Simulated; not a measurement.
# DyTe2La, r2SCAN: a self-consistent calculation at fixed positions

Program: an electronic-structure code (development build), plane waves with its own PAW datasets. The cell is a known structure type with other elements put in, then strained and with its atoms displaced. It was generated, and needn't be a real material.

## Input

Lengths are in Å, energies in eV and positions fractional. Keys for the starting density, mixing and convergence are left out.

```yaml
crystal:
  lattice:
    - [2.214227, 3.922514, 0.008203]
    - [-2.285574, 3.963706, 0.034338]
    - [-2.307366, 1.377791, 7.89139]
  atoms:
    - { symbol: Dy, position: [0.519256, 0.036942, 0.477293], spin: 5.0 }
    - { symbol: Te, position: [0.212617, 0.484383, 0.774946] }
    - { symbol: Te, position: [0.855866, 0.473232, 0.242709] }
    - { symbol: La, position: [0.025417, 0.003989, 0.987786] }
kpoints:
  mp_grid: { grid: [5, 5, 3], shift: [0.5, 0.0, 0.5] }
magnetization:
  spin_polarized: true
scf:
  occupations: { method: fermi_dirac }
hamiltonian:
  pseudopotentials: { kind: paw }
  xc: r2scan
basis:
  ecutwfc: 500
```

## Result

- Free energy: -30878.7656 eV per cell, -7719.6914 eV per atom (its zero depends on the PAW datasets)
- Energy extrapolated to zero smearing: -30878.6946 eV per cell
- Valence electrons: 63
- k-points at the start of the run: 38
- Spin: collinear
- Total spin moment of the cell: about 4.4 μB

Electrons near each atom are the smooth valence density's integral over a sphere (radii in Å: Dy 1.40, Te 1.40, La 1.40). The spheres may overlap, only waves up to 11 Å⁻¹ are summed, and the values aren't ionic charges. The spin moments are the program's own, from other spheres that don't overlap.

| Atom | Electrons | Spin moment, μB |
|---|---|---|
| Dy 1 | 17.77 | 4.34 |
| Te 2 | 14.29 | -0.01 |
| Te 3 | 14.27 | -0.01 |
| La 4 | 8.24 | 0.00 |

Long-wave Fourier components of the smooth valence density, as its integral over the cell times exp(-iG·r), in electrons:

| h k l | d, Å | Re | Im |
|---|---|---|---|
| 0 0 1 | 7.870 | -5.96 | -2.07 |
| 0 0 2 | 3.935 | -2.58 | 7.62 |
| 0 1 1 | 3.894 | -12.1 | 1.38 |
| 1 1 0 | 3.882 | -17.4 | 4.81 |
| 1 0 0 | 3.824 | 0.72 | -1.26 |
| 1 1 1 | 3.752 | -1.52 | -0.69 |
| 0 1 0 | 3.719 | -2.65 | -6.44 |
| 1 0 -1 | 3.689 | 0.44 | -2.01 |
| 0 1 2 | 3.300 | 37.9 | 1.75 |
| 1 1 -1 | 3.262 | 33.7 | -8.01 |
| 1 0 1 | 3.234 | 35.9 | -5.11 |
| 1 1 2 | 3.042 | -4.71 | -0.06 |
| 1 0 -2 | 3.004 | -19.3 | 5.00 |
| 0 1 -1 | 3.002 | -9.06 | 4.04 |

This state isn't known to be the ground state. An open f shell has many self-consistent states, and a run often ends in a higher one.
